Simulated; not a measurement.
# La4S4F4, PBE: a self-consistent calculation at fixed positions

Program: an electronic-structure code (development build), plane waves with its own PAW datasets. The cell is strained, with displaced atoms. It was generated, and needn't be a real material.

## Input

Lengths are in Å, energies in eV and positions fractional. Keys for the starting density, mixing and convergence are left out.

```yaml
crystal:
  lattice:
    - [7.923477, -0.105044, -0.006821]
    - [-0.052522, 4.078519, 0.012057]
    - [-0.005907, 0.020883, 7.095732]
  atoms:
    - { symbol: La, position: [0.127775, 0.276007, 0.236414] }
    - { symbol: La, position: [0.626484, 0.265007, 0.239156] }
    - { symbol: La, position: [0.364203, 0.715145, 0.776702] }
    - { symbol: La, position: [0.872466, 0.729849, 0.763043] }
    - { symbol: S, position: [0.115353, 0.221301, 0.65077] }
    - { symbol: S, position: [0.633967, 0.23871, 0.62913] }
    - { symbol: S, position: [0.377222, 0.781587, 0.346744] }
    - { symbol: S, position: [0.884401, 0.744818, 0.353943] }
    - { symbol: F, position: [0.373537, 0.256556, 0.00793] }
    - { symbol: F, position: [0.864475, 0.265233, 0.020558] }
    - { symbol: F, position: [0.12777, 0.769814, 0.995411] }
    - { symbol: F, position: [0.62843, 0.740197, 0.999837] }
kpoints:
  mp_grid: { grid: [3, 5, 3], shift: [0.5, 0.5, 0.5] }
magnetization:
  spin_polarized: false
scf:
  occupations: { method: fermi_dirac }
  lower_state_search: "off"
hamiltonian:
  pseudopotentials: { kind: paw }
  xc: pbe
basis:
  ecutwfc: 420
```

## Result

- Free energy: -31867.7732 eV per cell, -2655.6478 eV per atom (its zero depends on the PAW datasets)
- Energy extrapolated to zero smearing: -31867.7731 eV per cell
- Valence electrons: 96
- k-points at the start of the run: 23
- Spin: not polarised

Electrons near each atom are the smooth valence density's integral over a sphere (radii in Å: La 1.40, S 1.32, F 0.96). The spheres may overlap, only waves up to 11 Å⁻¹ are summed, and the values aren't ionic charges.

| Atom | Electrons |
|---|---|
| La 1 | 8.14 |
| La 2 | 8.17 |
| La 3 | 8.10 |
| La 4 | 8.14 |
| S 5 | 5.42 |
| S 6 | 5.41 |
| S 7 | 5.42 |
| S 8 | 5.43 |
| F 9 | 6.72 |
| F 10 | 6.71 |
| F 11 | 6.71 |
| F 12 | 6.70 |

Long-wave Fourier components of the smooth valence density, as its integral over the cell times exp(-iG·r), in electrons:

| h k l | d, Å | Re | Im |
|---|---|---|---|
| 1 0 0 | 7.921 | 0.66 | 0.23 |
| 0 0 1 | 7.096 | 17.3 | -1.57 |
| 1 0 -1 | 5.290 | -1.16 | -1.74 |
| 1 0 1 | 5.281 | -0.25 | -0.20 |
| 0 1 0 | 4.077 | -2.44 | -0.13 |
| 2 0 0 | 3.961 | -2.11 | -0.09 |
| 1 -1 0 | 3.664 | -0.39 | -1.74 |
| 1 1 0 | 3.587 | 1.02 | -0.73 |
| 0 0 2 | 3.548 | -0.07 | -0.95 |
| 0 1 1 | 3.544 | -12.1 | 0.71 |
| 0 1 -1 | 3.526 | 8.81 | 0.92 |
| 2 0 -1 | 3.461 | 6.14 | 1.46 |
| 2 0 1 | 3.456 | -9.65 | -0.15 |
| 1 -1 -1 | 3.264 | 0.94 | -1.68 |

This state isn't known to be the ground state.
